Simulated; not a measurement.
# Ag2Ge2Ca, a composed functional: a self-consistent calculation at fixed positions

Program: an electronic-structure code (development build), plane waves with its own PAW datasets. The cell matches entry 7209366 of the Crystallography Open Database, at 1.046 times its volume per atom.

## Input

Lengths are in Å, energies in eV and positions fractional. Keys for the starting density, mixing and convergence are left out.

```yaml
crystal:
  lattice:
    - [-2.19789227, 2.19789227, 5.54802829]
    - [2.19789227, -2.19789227, 5.54802829]
    - [2.19789227, 2.19789227, -5.54802829]
  atoms:
    - { symbol: Ag, position: [0.75, 0.25, 0.5] }
    - { symbol: Ag, position: [0.25, 0.75, 0.5] }
    - { symbol: Ge, position: [0.389, 0.389, 0.0] }
    - { symbol: Ge, position: [0.611, 0.611, 0.0] }
    - { symbol: Ca, position: [0.0, 0.0, 0.0] }
kpoints:
  mp_grid: { grid: [5, 5, 6], shift: [0.5, 0.5, 0.0] }
magnetization:
  spin_polarized: false
scf:
  occupations: { method: fermi_dirac }
  lower_state_search: "off"
hamiltonian:
  pseudopotentials: { kind: paw }
  xc: { exchange: { slater: 0.24, rpbe: 0.76 }, correlation: pbe }
basis:
  ecutwfc: 420
```

## Result

- Free energy: -25453.6246 eV per cell, -5090.7249 eV per atom (its zero depends on the PAW datasets)
- Energy extrapolated to zero smearing: -25453.5988 eV per cell
- Valence electrons: 76
- k-points at the start of the run: 48
- Spin: not polarised

Electrons near each atom are the smooth valence density's integral over a sphere (radii in Å: Ag 1.40, Ge 1.40, Ca 1.40). The spheres may overlap, only waves up to 11 Å⁻¹ are summed, and the values aren't ionic charges.

| Atom | Electrons |
|---|---|
| Ag 1 | 18.08 |
| Ag 2 | 18.08 |
| Ge 3 | 12.96 |
| Ge 4 | 12.96 |
| Ca 5 | 8.32 |

Long-wave Fourier components of the smooth valence density, as its integral over the cell times exp(-iG·r), in electrons:

| h k l | d, Å | Re | Im |
|---|---|---|---|
| 1 1 -1 | 5.548 | -21.0 | 0.00 |
| 0 1 0 | 4.087 | -10.3 | 0.00 |
| 0 1 -1 | 4.087 | -10.3 | 0.00 |
| 1 0 0 | 4.087 | -10.3 | 0.00 |
| 1 0 -1 | 4.087 | -10.3 | 0.00 |
| 0 0 1 | 3.108 | -0.50 | 0.00 |
| 1 -1 0 | 3.108 | -0.50 | 0.00 |
| 1 2 -2 | 2.830 | 14.6 | 0.00 |
| 1 2 -1 | 2.830 | 14.6 | 0.00 |
| 2 1 -1 | 2.830 | 14.6 | 0.00 |
| 2 1 -2 | 2.830 | 14.6 | 0.00 |
| 2 2 -2 | 2.774 | 11.6 | 0.00 |
| 0 2 -1 | 2.712 | 31.5 | 0.00 |
| 1 1 0 | 2.712 | 31.5 | 0.00 |

This state isn't known to be the ground state.
